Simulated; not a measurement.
# Ba4Cd2Cl4, PBE: a self-consistent calculation at fixed positions

Program: an electronic-structure code (development build), plane waves with its own PAW datasets. The cell is a known structure type with other elements put in, then strained and with its atoms displaced. It was generated, and needn't be a real material.

## Input

Lengths are in Å, energies in eV and positions fractional. Keys for the starting density, mixing and convergence are left out.

```yaml
crystal:
  lattice:
    - [4.732096, 0.144599, -0.059954]
    - [2.09203, -9.056045, 0.150333]
    - [0.105132, 0.166848, -8.432445]
  atoms:
    - { symbol: Ba, position: [0.278319, 0.409472, 0.38311] }
    - { symbol: Ba, position: [0.698368, 0.589371, 0.90509] }
    - { symbol: Ba, position: [0.488652, 0.057881, 0.727962] }
    - { symbol: Ba, position: [0.566752, 0.921618, 0.225651] }
    - { symbol: Cd, position: [0.092699, 0.813343, 0.572072] }
    - { symbol: Cd, position: [0.946782, 0.180466, 0.074868] }
    - { symbol: Cl, position: [0.04388, 0.871031, 0.91843] }
    - { symbol: Cl, position: [0.929827, 0.119898, 0.420979] }
    - { symbol: Cl, position: [0.321622, 0.337685, 0.993718] }
    - { symbol: Cl, position: [0.667636, 0.663242, 0.497323] }
kpoints:
  mp_grid: { grid: [4, 2, 2], shift: [0.5, 0.5, 0.5] }
magnetization:
  spin_polarized: false
scf:
  occupations: { method: cold, width: 0.1069 }
  lower_state_search: "off"
hamiltonian:
  pseudopotentials: { kind: paw }
  xc: pbe
basis:
  ecutwfc: 420
```

## Result

- Free energy: -44634.7628 eV per cell, -4463.4763 eV per atom (its zero depends on the PAW datasets)
- Energy extrapolated to zero smearing: -44634.7575 eV per cell
- Valence electrons: 108
- k-points at the start of the run: 8
- Spin: not polarised

Electrons near each atom are the smooth valence density's integral over a sphere (radii in Å: Ba 1.40, Cd 1.40, Cl 1.28). The spheres may overlap, only waves up to 11 Å⁻¹ are summed, and the values aren't ionic charges.

| Atom | Electrons |
|---|---|
| Ba 1 | 7.31 |
| Ba 2 | 7.32 |
| Ba 3 | 7.35 |
| Ba 4 | 7.35 |
| Cd 5 | 18.75 |
| Cd 6 | 18.74 |
| Cl 7 | 6.19 |
| Cl 8 | 6.19 |
| Cl 9 | 6.22 |
| Cl 10 | 6.20 |

Long-wave Fourier components of the smooth valence density, as its integral over the cell times exp(-iG·r), in electrons:

| h k l | d, Å | Re | Im |
|---|---|---|---|
| 0 1 0 | 9.111 | 19.0 | 1.56 |
| 0 0 1 | 8.426 | 0.66 | -1.00 |
| 0 1 -1 | 6.308 | 16.9 | -25.9 |
| 0 1 1 | 6.071 | -17.4 | -24.7 |
| 1 0 0 | 4.641 | 20.4 | -1.22 |
| 0 2 0 | 4.555 | -14.3 | 0.15 |
| 1 1 0 | 4.508 | 14.6 | -0.74 |
| 0 0 2 | 4.213 | 26.7 | -9.58 |
| 1 0 1 | 4.123 | 5.53 | 7.73 |
| 0 2 -1 | 4.073 | 2.62 | -10.6 |
| 1 0 -1 | 4.010 | -3.12 | 10.8 |
| 1 1 1 | 3.996 | -9.23 | -12.8 |
| 1 1 -1 | 3.954 | 4.59 | -15.4 |
| 0 2 1 | 3.944 | -1.64 | -9.90 |

This state isn't known to be the ground state.
